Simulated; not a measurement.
# PtSn2, PBE: a self-consistent calculation at fixed positions

Program: an electronic-structure code (development build), plane waves with its own PAW datasets. The cell is a known structure type with other elements put in, then strained and with its atoms displaced. It was generated, and needn't be a real material.

## Input

Lengths are in Å, energies in eV and positions fractional. Keys for the starting density, mixing and convergence are left out.

```yaml
crystal:
  lattice:
    - [-0.020897, 3.181274, 3.269839]
    - [3.244409, 0.010542, 3.2384]
    - [3.246058, 3.151485, 0.008892]
  atoms:
    - { symbol: Pt, position: [0.935235, 0.071452, 0.987284] }
    - { symbol: Sn, position: [0.251647, 0.266183, 0.242411] }
    - { symbol: Sn, position: [0.762841, 0.754672, 0.756282] }
kpoints:
  mp_grid: { grid: [5, 5, 5], shift: [0.5, 0.5, 0.5] }
magnetization:
  spin_polarized: false
scf:
  occupations: { method: gaussian, width: 0.1978 }
  lower_state_search: "off"
hamiltonian:
  pseudopotentials: { kind: paw }
  xc: pbe
basis:
  ecutwfc: 420
```

## Result

- Free energy: -24572.3386 eV per cell, -8190.7795 eV per atom (its zero depends on the PAW datasets)
- Energy extrapolated to zero smearing: -24572.3362 eV per cell
- Valence electrons: 46
- k-points at the start of the run: 63
- Spin: not polarised

Electrons near each atom are the smooth valence density's integral over a sphere (radii in Å: Pt 1.40, Sn 1.40). The spheres may overlap, only waves up to 11 Å⁻¹ are summed, and the values aren't ionic charges.

| Atom | Electrons |
|---|---|
| Pt 1 | 17.19 |
| Sn 2 | 12.32 |
| Sn 3 | 12.34 |

Long-wave Fourier components of the smooth valence density, as its integral over the cell times exp(-iG·r), in electrons:

| h k l | d, Å | Re | Im |
|---|---|---|---|
| 1 0 0 | 3.751 | 12.6 | 5.14 |
| 1 1 1 | 3.719 | 12.1 | 0.59 |
| 0 0 1 | 3.705 | 13.6 | 1.04 |
| 0 1 0 | 3.703 | 10.9 | -5.58 |
| 0 1 1 | 3.256 | -6.47 | -3.14 |
| 1 1 0 | 3.249 | -5.61 | 1.43 |
| 1 0 1 | 3.161 | -6.89 | 6.01 |
| 1 0 -1 | 2.308 | 20.0 | 1.95 |
| 1 2 1 | 2.292 | 19.4 | -5.27 |
| 2 1 1 | 2.280 | 19.1 | 1.51 |
| 1 -1 0 | 2.275 | 17.3 | 6.12 |
| 1 1 2 | 2.261 | 19.7 | -0.34 |
| 0 1 -1 | 2.252 | 18.6 | -4.71 |
| 1 -1 -1 | 1.967 | 4.01 | 4.27 |

This state isn't known to be the ground state.
